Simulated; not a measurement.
# O6Ti2Co2, PBE: a self-consistent calculation at fixed positions

Program: an electronic-structure code (development build), plane waves with its own PAW datasets. The cell is strained, with displaced atoms. It was generated, and needn't be a real material. It carries a charge of -2 e.

## Input

Lengths are in Å, energies in eV and positions fractional. Keys for the starting density, mixing and convergence are left out.

```yaml
crystal:
  lattice:
    - [2.392134, -4.60108, 0.000973]
    - [-0.000428, 2.924645, -4.281058]
    - [5.610345, 0.000301, 0.000767]
  atoms:
    - { symbol: O, position: [0.834685, 0.776017, 0.750809] }
    - { symbol: O, position: [0.47312, 0.041323, 0.751791] }
    - { symbol: O, position: [0.233104, 0.451331, 0.73203] }
    - { symbol: O, position: [0.174112, 0.219562, 0.260055] }
    - { symbol: O, position: [0.525261, 0.969599, 0.263501] }
    - { symbol: O, position: [0.771988, 0.545316, 0.266995] }
    - { symbol: Ti, position: [0.705967, 0.851407, 0.429413] }
    - { symbol: Ti, position: [0.289431, 0.138798, 0.570026] }
    - { symbol: Co, position: [0.304047, 0.654201, 0.05148] }
    - { symbol: Co, position: [0.734956, 0.35546, 0.930186] }
kpoints:
  mp_grid: { grid: [5, 4, 4], shift: [0.5, 0.5, 0.0] }
magnetization:
  spin_polarized: true
scf:
  occupations: { method: fermi_dirac }
hamiltonian:
  pseudopotentials: { kind: paw }
  xc: pbe
total_charge: -2
basis:
  ecutwfc: 420
```

## Result

- Free energy: -18639.6058 eV per cell, -1863.9606 eV per atom (its zero depends on the PAW datasets)
- Energy extrapolated to zero smearing: -18639.5557 eV per cell
- Valence electrons: 96
- k-points at the start of the run: 40
- Spin: collinear
- Total spin moment of the cell: about 0.0 μB

Electrons near each atom are the smooth valence density's integral over a sphere (radii in Å: O 0.95, Ti 1.40, Co 1.39). The spheres may overlap, only waves up to 11 Å⁻¹ are summed, and the values aren't ionic charges. The spin moments are the program's own, from other spheres that don't overlap.

| Atom | Electrons | Spin moment, μB |
|---|---|---|
| O 1 | 5.76 | 0.00 |
| O 2 | 5.76 | 0.00 |
| O 3 | 5.78 | 0.01 |
| O 4 | 5.73 | 0.00 |
| O 5 | 5.78 | 0.00 |
| O 6 | 5.76 | 0.00 |
| Ti 7 | 11.94 | 0.04 |
| Ti 8 | 12.07 | -0.05 |
| Co 9 | 16.58 | -1.83 |
| Co 10 | 16.65 | 1.82 |

Long-wave Fourier components of the smooth valence density, as the integral over the cell of the density times exp(-iG·r), in electrons:

| h k l | d, Å | Re | Im |
|---|---|---|---|
| 0 0 1 | 4.748 | 8.51 | 1.58 |
| 1 -1 0 | 4.285 | -6.16 | 0.72 |
| 0 1 0 | 4.281 | -3.87 | 0.42 |
| 1 0 1 | 4.280 | -1.56 | 1.58 |
| 1 0 0 | 3.799 | -14.1 | 0.45 |
| 1 -1 1 | 3.798 | -15.5 | 0.33 |
| 0 1 1 | 3.797 | -14.8 | -0.19 |
| 1 -1 -1 | 2.791 | -31.3 | 2.99 |
| 0 1 -1 | 2.790 | -28.2 | 1.83 |
| 1 0 2 | 2.789 | -30.9 | -0.46 |
| 2 -1 1 | 2.593 | 25.1 | -3.02 |
| 1 -2 0 | 2.592 | 24.5 | -2.33 |
| 1 1 1 | 2.591 | 23.8 | -1.34 |
| 1 0 -1 | 2.406 | -0.59 | -0.56 |

This state isn't known to be the ground state.
